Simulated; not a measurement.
# CoN, PBE +U: a self-consistent calculation at fixed positions

Program: an electronic-structure code (development build), plane waves with its own PAW datasets. The cell is a known structure type with other elements put in, at an estimated volume. It was generated, and needn't be a real material.

## Input

Lengths are in Å, energies in eV and positions fractional. Keys for the starting density, mixing and convergence are left out.

```yaml
crystal:
  lattice:
    - [0.0, 2.04084298, 2.04084298]
    - [2.04084298, 0.0, 2.04084298]
    - [2.04084298, 2.04084298, 0.0]
  atoms:
    - { symbol: Co, position: [0.0, 0.0, 0.0], spin: 4.0 }
    - { symbol: "N", position: [0.5, 0.5, 0.5] }
kpoints:
  mp_grid: { grid: [8, 8, 8], shift: [0.0, 0.0, 0.0] }
magnetization:
  spin_polarized: true
scf:
  occupations: { method: fermi_dirac }
hamiltonian:
  pseudopotentials: { kind: paw }
  xc: pbe
  hubbard:
    projectors: all-electron-ortho-atomic
    sites: [{ species: Co, l: d, u_eff: 3.45 }]
basis:
  ecutwfc: 420
```

## Result

- Free energy: -5507.0519 eV per cell, -2753.5260 eV per atom (its zero depends on the PAW datasets)
- Energy extrapolated to zero smearing: -5507.0420 eV per cell
- Valence electrons: 22
- k-points at the start of the run: 260 (the crystal's symmetry wasn't imposed)
- Spin: collinear, with every site's spin moment under 0.01 μB

Electrons near each atom are the smooth valence density's integral over a sphere (radii in Å: Co 1.39, N 1.02). The spheres may overlap, only waves up to 11 Å⁻¹ are summed, and the values aren't ionic charges.

| Atom | Electrons |
|---|---|
| Co 1 | 17.27 |
| N 2 | 4.92 |

Eigenvalues of the Hubbard occupation matrices (spin up; spin down):

- Co 1 3d: 0.41 0.41 0.98 0.98 0.98; 0.41 0.41 0.98 0.98 0.98

Long-wave Fourier components of the smooth valence density, as its integral over the cell times exp(-iG·r), in electrons:

| h k l | d, Å | Re | Im |
|---|---|---|---|
| 0 0 1 | 2.357 | 8.25 | 0.00 |
| 0 1 0 | 2.357 | 8.25 | 0.00 |
| 1 0 0 | 2.357 | 8.25 | 0.00 |
| 1 1 1 | 2.357 | 8.25 | 0.00 |
| 0 1 1 | 2.041 | 11.8 | 0.00 |
| 1 0 1 | 2.041 | 11.8 | 0.00 |
| 1 1 0 | 2.041 | 11.8 | 0.00 |
| 0 1 -1 | 1.443 | 7.67 | 0.00 |
| 1 0 -1 | 1.443 | 7.67 | 0.00 |
| 1 1 2 | 1.443 | 7.67 | 0.00 |
| 1 -1 0 | 1.443 | 7.67 | 0.00 |
| 1 2 1 | 1.443 | 7.67 | 0.00 |
| 2 1 1 | 1.443 | 7.67 | 0.00 |
| 0 1 2 | 1.231 | 4.78 | 0.00 |

This state isn't known to be the ground state.
